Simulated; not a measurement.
# Li4Zn2Sn2Se8, LDA: a self-consistent calculation at fixed positions

Program: an electronic-structure code (development build), plane waves with its own PAW datasets. The cell is a known structure type with other elements put in, at an estimated volume, with no exact symmetry. It was generated, and needn't be a real material.

## Input

Lengths are in Å, energies in eV and positions fractional. Keys for the starting density, mixing and convergence are left out.

```yaml
crystal:
  lattice:
    - [6.76123096, 0.04304951, -0.08509931]
    - [0.04506899, 7.19563954, 0.07878291]
    - [-0.11641635, 0.09461858, 8.67935707]
  atoms:
    - { symbol: Li, position: [0.042922, 0.871913, 0.890266] }
    - { symbol: Li, position: [0.550122, 0.150533, 0.392241] }
    - { symbol: Li, position: [0.552415, 0.712146, 0.094823] }
    - { symbol: Li, position: [0.050269, 0.32025, 0.643049] }
    - { symbol: Zn, position: [0.524141, 0.656707, 0.641438] }
    - { symbol: Zn, position: [0.031653, 0.287648, 0.144158] }
    - { symbol: Sn, position: [0.982924, 0.82135, 0.37473] }
    - { symbol: Sn, position: [0.505266, 0.166928, 0.912411] }
    - { symbol: Se, position: [0.669268, 0.344901, 0.639356] }
    - { symbol: Se, position: [0.090473, 0.65651, 0.181199] }
    - { symbol: Se, position: [0.643546, 0.877826, 0.87851] }
    - { symbol: Se, position: [0.178365, 0.145654, 0.393028] }
    - { symbol: Se, position: [0.665763, 0.830213, 0.440051] }
    - { symbol: Se, position: [0.160458, 0.183218, 0.933318] }
    - { symbol: Se, position: [0.09776, 0.68766, 0.629563] }
    - { symbol: Se, position: [0.650411, 0.331411, 0.158885] }
kpoints:
  mp_grid: { grid: [3, 3, 2], shift: [0.5, 0.0, 0.5] }
magnetization:
  spin_polarized: true
scf:
  occupations: { method: fermi_dirac }
hamiltonian:
  pseudopotentials: { kind: paw }
  xc: lda
basis:
  ecutwfc: 420
```

## Result

- Free energy: -62131.9038 eV per cell, -3883.2440 eV per atom (its zero depends on the PAW datasets)
- Energy extrapolated to zero smearing: -62131.9034 eV per cell
- Valence electrons: 192
- k-points at the start of the run: 9
- Spin: collinear, with every site's spin moment under 0.01 μB

Electrons near each atom are the smooth valence density's integral over a sphere (radii in Å: Li 1.40, Zn 1.40, Sn 1.40, Se 1.40). The spheres may overlap, only waves up to 11 Å⁻¹ are summed, and the values aren't ionic charges.

| Atom | Electrons |
|---|---|
| Li 1 | 2.62 |
| Li 2 | 2.83 |
| Li 3 | 2.56 |
| Li 4 | 2.60 |
| Zn 5 | 11.13 |
| Zn 6 | 11.34 |
| Sn 7 | 12.74 |
| Sn 8 | 12.44 |
| Se 9 | 14.92 |
| Se 10 | 15.22 |
| Se 11 | 15.20 |
| Se 12 | 14.98 |
| Se 13 | 15.33 |
| Se 14 | 15.31 |
| Se 15 | 15.00 |
| Se 16 | 14.95 |

Long-wave Fourier components of the smooth valence density, as the integral over the cell of the density times exp(-iG·r), in electrons:

| h k l | d, Å | Re | Im |
|---|---|---|---|
| 0 0 1 | 8.676 | -4.64 | -4.12 |
| 0 1 0 | 7.194 | 7.85 | -2.32 |
| 1 0 0 | 6.759 | 6.31 | 8.27 |
| 0 1 1 | 5.599 | -0.70 | -31.3 |
| 0 1 -1 | 5.479 | 11.0 | -33.0 |
| 1 0 -1 | 5.401 | 2.27 | 22.7 |
| 1 0 1 | 5.265 | -12.5 | -35.0 |
| 1 1 0 | 4.958 | -13.1 | 6.25 |
| 1 -1 0 | 4.894 | 5.83 | -13.0 |
| 0 0 2 | 4.338 | 6.28 | -2.86 |
| 1 -1 -1 | 4.326 | -1.84 | 7.97 |
| 1 1 -1 | 4.312 | -14.8 | -1.63 |
| 1 1 1 | 4.298 | -8.42 | -1.51 |
| 1 -1 1 | 4.202 | -17.3 | 4.41 |

This state isn't known to be the ground state.
